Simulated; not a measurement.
# TePb, r2SCAN: a self-consistent calculation at fixed positions

Program: an electronic-structure code (development build), plane waves with its own PAW datasets. The cell is strained, with displaced atoms. It was generated, and needn't be a real material.

## Input

Lengths are in Å, energies in eV and positions fractional. Keys for the starting density, mixing and convergence are left out.

```yaml
crystal:
  lattice:
    - [-0.027216, 3.029189, 3.124991]
    - [2.994655, 0.02859, 3.069186]
    - [3.023976, 3.002704, -0.000731]
  atoms:
    - { symbol: Te, position: [0.553997, 0.379747, 0.428114] }
    - { symbol: Pb, position: [0.093243, 0.069335, 0.986394] }
kpoints:
  mp_grid: { grid: [5, 5, 5], shift: [0.5, 0.5, 0.5] }
magnetization:
  spin_polarized: false
scf:
  occupations: { method: gaussian, width: 0.251 }
  lower_state_search: "off"
hamiltonian:
  pseudopotentials: { kind: paw }
  xc: r2scan
basis:
  ecutwfc: 500
```

## Result

- Free energy: -18913.2597 eV per cell, -9456.6299 eV per atom (its zero depends on the PAW datasets)
- Energy extrapolated to zero smearing: -18913.2587 eV per cell
- Valence electrons: 30
- k-points at the start of the run: 63
- Spin: not polarised

Electrons near each atom are the smooth valence density's integral over a sphere (radii in Å: Te 1.40, Pb 1.40). The spheres may overlap, only waves up to 11 Å⁻¹ are summed, and the values aren't ionic charges.

| Atom | Electrons |
|---|---|
| Te 1 | 14.51 |
| Pb 2 | 12.40 |

Long-wave Fourier components of the smooth valence density, as its integral over the cell times exp(-iG·r), in electrons:

| h k l | d, Å | Re | Im |
|---|---|---|---|
| 1 0 0 | 3.551 | -2.86 | -1.25 |
| 0 0 1 | 3.511 | -0.97 | -3.89 |
| 1 1 1 | 3.510 | -1.71 | -15.0 |
| 0 1 0 | 3.467 | 0.10 | -10.8 |
| 1 1 0 | 3.097 | 13.0 | -2.64 |
| 0 1 1 | 3.022 | 10.5 | 6.38 |
| 1 0 1 | 3.001 | 16.0 | -2.53 |
| 1 0 -1 | 2.183 | 8.56 | -7.83 |
| 2 1 1 | 2.175 | 5.97 | -1.57 |
| 1 2 1 | 2.143 | 0.57 | 1.80 |
| 0 1 -1 | 2.136 | 10.4 | -0.44 |
| 1 1 2 | 2.131 | 4.73 | 2.68 |
| 1 -1 0 | 2.129 | 7.66 | -6.48 |
| 2 1 0 | 1.877 | -5.54 | -4.20 |

This state isn't known to be the ground state.
